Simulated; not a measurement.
# Na5SCoO2, PBE +U: a self-consistent calculation at fixed positions

Program: an electronic-structure code (development build), plane waves with its own PAW datasets. The cell is a slab in vacuum. It was generated, and needn't be a real material.

## Input

Lengths are in Å, energies in eV and positions fractional. Keys for the starting density, mixing and convergence are left out.

```yaml
crystal:
  lattice:
    - [4.404037, 0.0, 0.0]
    - [-0.069139, -8.168334, 0.0]
    - [0.0, 0.0, 19.46365632]
  atoms:
    - { symbol: Na, position: [0.017472, 0.51066, 0.43671137] }
    - { symbol: S, position: [0.464191, 0.512582, 0.56328863] }
    - { symbol: Na, position: [0.491188, 0.733711, 0.44418677] }
    - { symbol: Na, position: [0.964543, 0.741856, 0.56108645] }
    - { symbol: Na, position: [0.488107, 0.266912, 0.44177446] }
    - { symbol: Na, position: [0.968413, 0.266375, 0.55953634] }
    - { symbol: Co, position: [0.982559, 0.995167, 0.43959813] }
    - { symbol: O, position: [0.981436, 0.770957, 0.43993084] }
    - { symbol: O, position: [0.994515, 0.211844, 0.43999004] }
kpoints:
  mp_grid: { grid: [4, 3, 1], shift: [0.5, 0.0, 0.0] }
magnetization:
  spin_polarized: false
scf:
  occupations: { method: fermi_dirac, width: 0.0797 }
  lower_state_search: "off"
hamiltonian:
  pseudopotentials: { kind: paw }
  xc: pbe
  hubbard:
    projectors: all-electron-ortho-atomic
    sites: [{ species: Co, l: d, u: 2.62, j: 0.79 }]
efield:
  axis: 3
  dipole_correction: true
basis:
  ecutwfc: 420
```

## Result

- Free energy: -14595.1457 eV per cell, -1621.6829 eV per atom (its zero depends on the PAW datasets)
- Energy extrapolated to zero smearing: -14595.0381 eV per cell
- Valence electrons: 80
- k-points at the start of the run: 6
- Spin: not polarised

Electrons near each atom are the smooth valence density's integral over a sphere (radii in Å: Na 1.40, S 1.32, Co 1.39, O 0.95). The spheres may overlap, only waves up to 11 Å⁻¹ are summed, and the values aren't ionic charges.

| Atom | Electrons |
|---|---|
| Na 1 | 8.40 |
| S 2 | 5.19 |
| Na 3 | 8.46 |
| Na 4 | 8.27 |
| Na 5 | 8.41 |
| Na 6 | 8.24 |
| Co 7 | 17.09 |
| O 8 | 5.63 |
| O 9 | 5.63 |

Eigenvalues of the Hubbard occupation matrices (for one spin):

- Co 7 3d: 0.59 0.60 0.71 0.98 0.98

Long-wave Fourier components of the smooth valence density, as its integral over the cell times exp(-iG·r), in electrons:

| h k l | d, Å | Re | Im |
|---|---|---|---|
| 0 0 1 | 19.464 | -73.7 | -11.5 |
| 0 0 2 | 9.732 | 56.2 | 21.0 |
| 0 1 0 | 8.168 | 1.37 | 1.70 |
| 0 1 1 | 7.532 | -1.33 | -7.40 |
| 0 1 -1 | 7.532 | -1.48 | 4.27 |
| 0 0 3 | 6.488 | -31.5 | -27.1 |
| 0 1 2 | 6.257 | 1.23 | 11.5 |
| 0 1 -2 | 6.257 | 1.61 | -9.12 |
| 0 1 3 | 5.080 | -0.89 | -13.3 |
| 0 1 -3 | 5.080 | -1.64 | 11.9 |
| 0 0 4 | 4.866 | 4.60 | 29.0 |
| 1 0 0 | 4.404 | 28.3 | 2.78 |
| 1 0 1 | 4.295 | -26.5 | -5.87 |
| 1 0 -1 | 4.295 | -25.5 | 0.70 |

This state isn't known to be the ground state.
